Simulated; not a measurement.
# Ba2CuWO6, PBE: a self-consistent calculation at fixed positions

Program: an electronic-structure code (development build), plane waves with its own PAW datasets. The cell is strained, with displaced atoms. It was generated, and needn't be a real material.

## Input

Lengths are in Å, energies in eV and positions fractional. Keys for the starting density, mixing and convergence are left out.

```yaml
crystal:
  lattice:
    - [0.018245, 5.560127, 0.002541]
    - [5.526196, 0.018245, 0.032771]
    - [2.746788, 2.787214, -4.321474]
  atoms:
    - { symbol: Ba, position: [0.765458, 0.256818, 0.498307] }
    - { symbol: Ba, position: [0.226001, 0.736369, 0.513682] }
    - { symbol: Cu, position: [0.000923, 0.022869, 0.995413] }
    - { symbol: W, position: [0.47736, 0.487915, 0.006263] }
    - { symbol: O, position: [0.247425, 0.279461, 0.990373] }
    - { symbol: O, position: [0.277552, 0.761436, 0.99877] }
    - { symbol: O, position: [0.762093, 0.736752, 0.995215] }
    - { symbol: O, position: [0.707559, 0.231702, 0.016615] }
    - { symbol: O, position: [0.279311, 0.286259, 0.45163] }
    - { symbol: O, position: [0.734428, 0.734484, 0.550246] }
kpoints:
  mp_grid: { grid: [4, 4, 4], shift: [0.0, 0.0, 0.0] }
magnetization:
  spin_polarized: false
scf:
  occupations: { method: fermi_dirac }
  lower_state_search: "off"
hamiltonian:
  pseudopotentials: { kind: paw }
  xc: pbe
basis:
  ecutwfc: 420
```

## Result

- Free energy: -32320.4885 eV per cell, -3232.0488 eV per atom (its zero depends on the PAW datasets)
- Energy extrapolated to zero smearing: -32320.4285 eV per cell
- Valence electrons: 89
- k-points at the start of the run: 36
- Spin: not polarised

Electrons near each atom are the smooth valence density's integral over a sphere (radii in Å: Ba 1.40, Cu 1.40, W 1.40, O 0.95). The spheres may overlap, only waves up to 11 Å⁻¹ are summed, and the values aren't ionic charges.

| Atom | Electrons |
|---|---|
| Ba 1 | 7.41 |
| Ba 2 | 7.43 |
| Cu 3 | 18.71 |
| W 4 | 13.70 |
| O 5 | 5.83 |
| O 6 | 5.74 |
| O 7 | 5.66 |
| O 8 | 5.75 |
| O 9 | 5.72 |
| O 10 | 5.70 |

Long-wave Fourier components of the smooth valence density, as its integral over the cell times exp(-iG·r), in electrons:

| h k l | d, Å | Re | Im |
|---|---|---|---|
| 0 1 0 | 4.686 | 3.39 | -2.84 |
| 1 0 0 | 4.683 | 4.76 | -1.44 |
| 1 0 1 | 4.680 | 2.71 | -0.45 |
| 0 1 1 | 4.636 | 4.17 | -2.10 |
| 0 0 1 | 4.339 | 25.7 | 0.55 |
| 1 1 1 | 3.932 | 24.5 | -1.01 |
| 1 -1 0 | 3.907 | 24.8 | 2.91 |
| 1 1 0 | 2.927 | 18.5 | 1.91 |
| 1 -1 1 | 2.914 | 18.9 | 2.99 |
| 1 1 2 | 2.901 | 18.8 | 0.17 |
| 1 -1 -1 | 2.892 | 18.8 | 1.45 |
| 2 0 1 | 2.780 | 18.3 | 0.92 |
| 0 2 1 | 2.763 | 17.6 | -3.46 |
| 0 1 -1 | 2.575 | 11.6 | -3.01 |

This state isn't known to be the ground state.
